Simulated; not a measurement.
# Ho2B4C4, PBE: a self-consistent calculation at fixed positions

Program: an electronic-structure code (development build), plane waves with its own PAW datasets. The cell is a crystal's, with a point defect. It was generated, and needn't be a real material.

## Input

Lengths are in Å, energies in eV and positions fractional. Keys for the starting density, mixing and convergence are left out.

```yaml
crystal:
  lattice:
    - [5.302305, 0.066874, 0.152222]
    - [0.066874, 5.281193, 0.017877]
    - [0.100774, 0.011835, 3.439766]
  atoms:
    - { symbol: Ho, position: [0.005789, 0.001237, 0.992085] }
    - { symbol: Ho, position: [0.498982, 0.489412, 0.015245] }
    - { symbol: B, position: [0.348743, 0.862023, 0.506658] }
    - { symbol: B, position: [0.13211, 0.372709, 0.530368] }
    - { symbol: C, position: [0.645339, 0.143636, 0.514132] }
    - { symbol: B, position: [0.841994, 0.640399, 0.49208] }
    - { symbol: C, position: [0.144622, 0.671034, 0.499637] }
    - { symbol: B, position: [0.354379, 0.154055, 0.481965] }
    - { symbol: C, position: [0.842837, 0.347936, 0.497753] }
    - { symbol: C, position: [0.64833, 0.844865, 0.499559] }
kpoints:
  mp_grid: { grid: [4, 4, 5], shift: [0.5, 0.0, 0.5] }
magnetization:
  spin_polarized: false
scf:
  occupations: { method: fermi_dirac }
  lower_state_search: "off"
hamiltonian:
  pseudopotentials: { kind: paw }
  xc: pbe
total_charge: -1
basis:
  ecutwfc: 420
```

## Result

- Free energy: -24248.9857 eV per cell, -2424.8986 eV per atom (its zero depends on the PAW datasets)
- Energy extrapolated to zero smearing: -24248.4013 eV per cell
- Valence electrons: 71
- k-points at the start of the run: 40
- Spin: not polarised

Electrons near each atom are the smooth valence density's integral over a sphere (radii in Å: Ho 1.40, B 1.15, C 1.06). The spheres may overlap, only waves up to 11 Å⁻¹ are summed, and the values aren't ionic charges.

| Atom | Electrons |
|---|---|
| Ho 1 | 19.33 |
| Ho 2 | 19.33 |
| B 3 | 4.05 |
| B 4 | 3.85 |
| C 5 | 4.39 |
| B 6 | 4.08 |
| C 7 | 4.42 |
| B 8 | 3.94 |
| C 9 | 4.47 |
| C 10 | 4.42 |

Long-wave Fourier components of the smooth valence density, as its integral over the cell times exp(-iG·r), in electrons:

| h k l | d, Å | Re | Im |
|---|---|---|---|
| 1 0 0 | 5.294 | -0.10 | 1.00 |
| 0 1 0 | 5.280 | 0.21 | -0.99 |
| 1 1 0 | 3.786 | 25.9 | 1.11 |
| 1 -1 0 | 3.693 | 22.8 | -1.19 |
| 0 0 1 | 3.435 | 12.1 | -0.39 |
| 1 0 1 | 2.961 | 0.15 | -0.09 |
| 0 1 1 | 2.887 | 0.06 | 0.61 |
| 0 1 -1 | 2.872 | -0.19 | -3.18 |
| 1 0 -1 | 2.809 | 0.03 | -3.99 |
| 2 0 0 | 2.647 | 20.9 | -2.63 |
| 0 2 0 | 2.640 | 20.5 | 1.69 |
| 1 1 1 | 2.604 | 27.5 | -0.81 |
| 1 -1 1 | 2.562 | 29.2 | -2.12 |
| 1 1 -1 | 2.489 | 26.3 | 0.25 |

This state isn't known to be the ground state.
